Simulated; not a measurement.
# Au6Ag2, PBE: a self-consistent calculation at fixed positions

Program: an electronic-structure code (development build), plane waves with its own PAW datasets. The cell is a known structure type with other elements put in, then strained and with its atoms displaced. It was generated, and needn't be a real material.

## Input

Lengths are in Å, energies in eV and positions fractional. Keys for the starting density, mixing and convergence are left out.

```yaml
crystal:
  lattice:
    - [4.811373, 0.012606, -0.041721]
    - [-2.39477, 4.235059, 0.028955]
    - [-0.075859, 0.016994, 8.971955]
  atoms:
    - { symbol: Au, position: [0.971384, 0.019426, 0.233749] }
    - { symbol: Au, position: [0.051308, 0.027286, 0.734027] }
    - { symbol: Ag, position: [0.299187, 0.719209, 0.241491] }
    - { symbol: Ag, position: [0.705406, 0.386948, 0.747013] }
    - { symbol: Au, position: [0.288921, 0.616665, 0.583194] }
    - { symbol: Au, position: [0.614328, 0.289896, 0.064526] }
    - { symbol: Au, position: [0.368348, 0.610963, 0.910665] }
    - { symbol: Au, position: [0.619436, 0.270725, 0.398644] }
kpoints:
  mp_grid: { grid: [4, 4, 2], shift: [0.5, 0.0, 0.5] }
magnetization:
  spin_polarized: false
scf:
  occupations: { method: fermi_dirac, width: 0.0217 }
  lower_state_search: "off"
hamiltonian:
  pseudopotentials: { kind: paw }
  xc: pbe
basis:
  ecutwfc: 420
```

## Result

- Free energy: -94074.7218 eV per cell, -11759.3402 eV per atom (its zero depends on the PAW datasets)
- Energy extrapolated to zero smearing: -94074.7185 eV per cell
- Valence electrons: 152
- k-points at the start of the run: 16
- Spin: not polarised

Electrons near each atom are the smooth valence density's integral over a sphere (radii in Å: Au 1.40, Ag 1.40). The spheres may overlap, only waves up to 11 Å⁻¹ are summed, and the values aren't ionic charges.

| Atom | Electrons |
|---|---|
| Au 1 | 17.69 |
| Au 2 | 17.69 |
| Ag 3 | 18.00 |
| Ag 4 | 18.01 |
| Au 5 | 17.62 |
| Au 6 | 17.66 |
| Au 7 | 17.66 |
| Au 8 | 17.61 |

Long-wave Fourier components of the smooth valence density, as its integral over the cell times exp(-iG·r), in electrons:

| h k l | d, Å | Re | Im |
|---|---|---|---|
| 0 0 1 | 8.971 | 2.36 | 0.78 |
| 0 0 2 | 4.486 | -31.7 | -4.27 |
| 0 1 0 | 4.241 | -13.1 | -8.86 |
| 1 0 0 | 4.194 | -15.6 | -7.26 |
| 1 -1 0 | 4.175 | -12.4 | -1.78 |
| 0 1 1 | 3.840 | -0.24 | -17.6 |
| 0 1 -1 | 3.829 | -3.20 | 16.0 |
| 1 0 -1 | 3.818 | -7.13 | 0.12 |
| 1 -1 -1 | 3.810 | 5.13 | -11.5 |
| 1 0 1 | 3.780 | -6.09 | 6.89 |
| 1 -1 1 | 3.761 | 7.59 | 11.5 |
| 0 1 2 | 3.088 | -18.7 | -8.90 |
| 1 0 -2 | 3.084 | -23.5 | 10.4 |
| 1 -1 -2 | 3.082 | -15.1 | 4.72 |

This state isn't known to be the ground state.
